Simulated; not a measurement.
# Pa, PBE: a self-consistent calculation at fixed positions

Program: an electronic-structure code (development build), plane waves with its own PAW datasets. The cell matches entry 2310022 of the Crystallography Open Database, at 1.044 times its volume per atom.

## Input

Lengths are in Å, energies in eV and positions fractional. Keys for the starting density, mixing and convergence are left out.

```yaml
crystal:
  lattice:
    - [-1.991105, 1.991105, 1.642599]
    - [1.991105, -1.991105, 1.642599]
    - [1.991105, 1.991105, -1.642599]
  atoms:
    - { symbol: Pa, position: [0.0, 0.0, 0.0] }
kpoints:
  mp_grid: { grid: [7, 7, 6], shift: [0.5, 0.5, 0.5] }
magnetization:
  spin_polarized: false
scf:
  occupations: { method: fermi_dirac }
  lower_state_search: "off"
hamiltonian:
  pseudopotentials: { kind: paw }
  xc: pbe
basis:
  ecutwfc: 420
```

## Result

- Free energy: -13647.7991 eV per cell, -13647.7991 eV per atom (its zero depends on the PAW datasets)
- Energy extrapolated to zero smearing: -13647.7508 eV per cell
- Valence electrons: 13
- k-points at the start of the run: 84
- Spin: not polarised

Electrons near each atom are the smooth valence density's integral over a sphere (radii in Å: Pa 1.40). The spheres may overlap, only waves up to 11 Å⁻¹ are summed, and the values aren't ionic charges.

| Atom | Electrons |
|---|---|
| Pa 1 | 9.95 |

Long-wave Fourier components of the smooth valence density, as its integral over the cell times exp(-iG·r), in electrons:

| h k l | d, Å | Re | Im |
|---|---|---|---|
| 0 0 1 | 2.816 | 4.12 | 0.00 |
| 1 -1 0 | 2.816 | 4.09 | 0.00 |
| 0 1 0 | 2.534 | 3.22 | 0.00 |
| 0 1 -1 | 2.534 | 3.22 | 0.00 |
| 1 0 0 | 2.534 | 3.22 | 0.00 |
| 1 0 -1 | 2.534 | 3.22 | 0.00 |
| 1 -1 1 | 1.991 | 1.57 | 0.00 |
| 1 -1 -1 | 1.991 | 1.57 | 0.00 |
| 1 1 -1 | 1.643 | 0.63 | 0.00 |
| 0 1 1 | 1.566 | 0.41 | 0.00 |
| 0 1 -2 | 1.566 | 0.41 | 0.00 |
| 1 0 1 | 1.566 | 0.41 | 0.00 |
| 1 0 -2 | 1.566 | 0.41 | 0.00 |
| 2 -1 0 | 1.566 | 0.41 | 0.00 |

This state isn't known to be the ground state.
